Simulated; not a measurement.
# IrBaO3Hg3Se3, a composed functional: a self-consistent calculation at fixed positions

Program: an electronic-structure code (development build), plane waves with its own PAW datasets. The cell is a stack of two films. It was generated, and needn't be a real material.

## Input

Lengths are in Å, energies in eV and positions fractional. Keys for the starting density, mixing and convergence are left out.

```yaml
crystal:
  lattice:
    - [4.253968, 0.002003, -0.031391]
    - [0.002003, 4.134615, -0.121318]
    - [-0.109379, -0.422723, 13.294008]
  atoms:
    - { symbol: Ir, position: [0.251487, 0.436746, 0.065412] }
    - { symbol: Ba, position: [0.751546, 0.93016, 0.202182] }
    - { symbol: O, position: [0.258163, 0.929525, 0.068529] }
    - { symbol: O, position: [0.248951, 0.421854, 0.202923] }
    - { symbol: O, position: [0.749754, 0.429404, 0.06813] }
    - { symbol: Hg, position: [0.036023, 0.475305, 0.362655] }
    - { symbol: Hg, position: [0.537879, 0.989281, 0.578749] }
    - { symbol: Hg, position: [0.042266, 0.484527, 0.797105] }
    - { symbol: Se, position: [0.540931, 0.483327, 0.468687] }
    - { symbol: Se, position: [0.02912, 0.984205, 0.686676] }
    - { symbol: Se, position: [0.535722, 0.47582, 0.904196] }
kpoints:
  mp_grid: { grid: [4, 4, 2], shift: [0.5, 0.5, 0.5] }
magnetization:
  spin_polarized: false
scf:
  occupations: { method: fermi_dirac, width: 0.0102 }
  lower_state_search: "off"
hamiltonian:
  pseudopotentials: { kind: paw }
  xc:
    exchange: { pbe: { weight: 1.0, kappa: 0.646, mu: 0.1827 } }
    correlation: pbe
basis:
  ecutwfc: 420
```

## Result

- Free energy: -77059.7091 eV per cell, -7005.4281 eV per atom (its zero depends on the PAW datasets)
- Energy extrapolated to zero smearing: -77059.7068 eV per cell
- Valence electrons: 153
- k-points at the start of the run: 16
- Spin: not polarised

Electrons near each atom are the smooth valence density's integral over a sphere (radii in Å: Ir 1.40, Ba 1.40, O 0.95, Hg 1.40, Se 1.40). The spheres may overlap, only waves up to 11 Å⁻¹ are summed, and the values aren't ionic charges.

| Atom | Electrons |
|---|---|
| Ir 1 | 16.24 |
| Ba 2 | 7.42 |
| O 3 | 5.59 |
| O 4 | 5.68 |
| O 5 | 5.59 |
| Hg 6 | 18.71 |
| Hg 7 | 18.78 |
| Hg 8 | 18.77 |
| Se 9 | 15.20 |
| Se 10 | 15.18 |
| Se 11 | 15.06 |

Long-wave Fourier components of the smooth valence density, as its integral over the cell times exp(-iG·r), in electrons:

| h k l | d, Å | Re | Im |
|---|---|---|---|
| 0 0 1 | 13.275 | -2.15 | 7.19 |
| 0 0 2 | 6.637 | 7.27 | -5.56 |
| 0 0 3 | 4.425 | -3.45 | -17.1 |
| 1 0 0 | 4.254 | 2.26 | -12.3 |
| 0 1 0 | 4.129 | -38.8 | -9.75 |
| 1 0 -1 | 4.069 | 8.28 | -16.0 |
| 1 0 1 | 4.032 | 0.23 | -10.5 |
| 0 1 -1 | 4.013 | -17.6 | -20.4 |
| 0 1 1 | 3.876 | -23.7 | 10.5 |
| 1 0 -2 | 3.607 | -39.1 | -5.81 |
| 0 1 -2 | 3.606 | -12.3 | 46.9 |
| 1 0 2 | 3.556 | -50.0 | 12.4 |
| 0 1 2 | 3.413 | -5.21 | -51.7 |
| 0 0 4 | 3.319 | -12.7 | -13.1 |

This state isn't known to be the ground state.
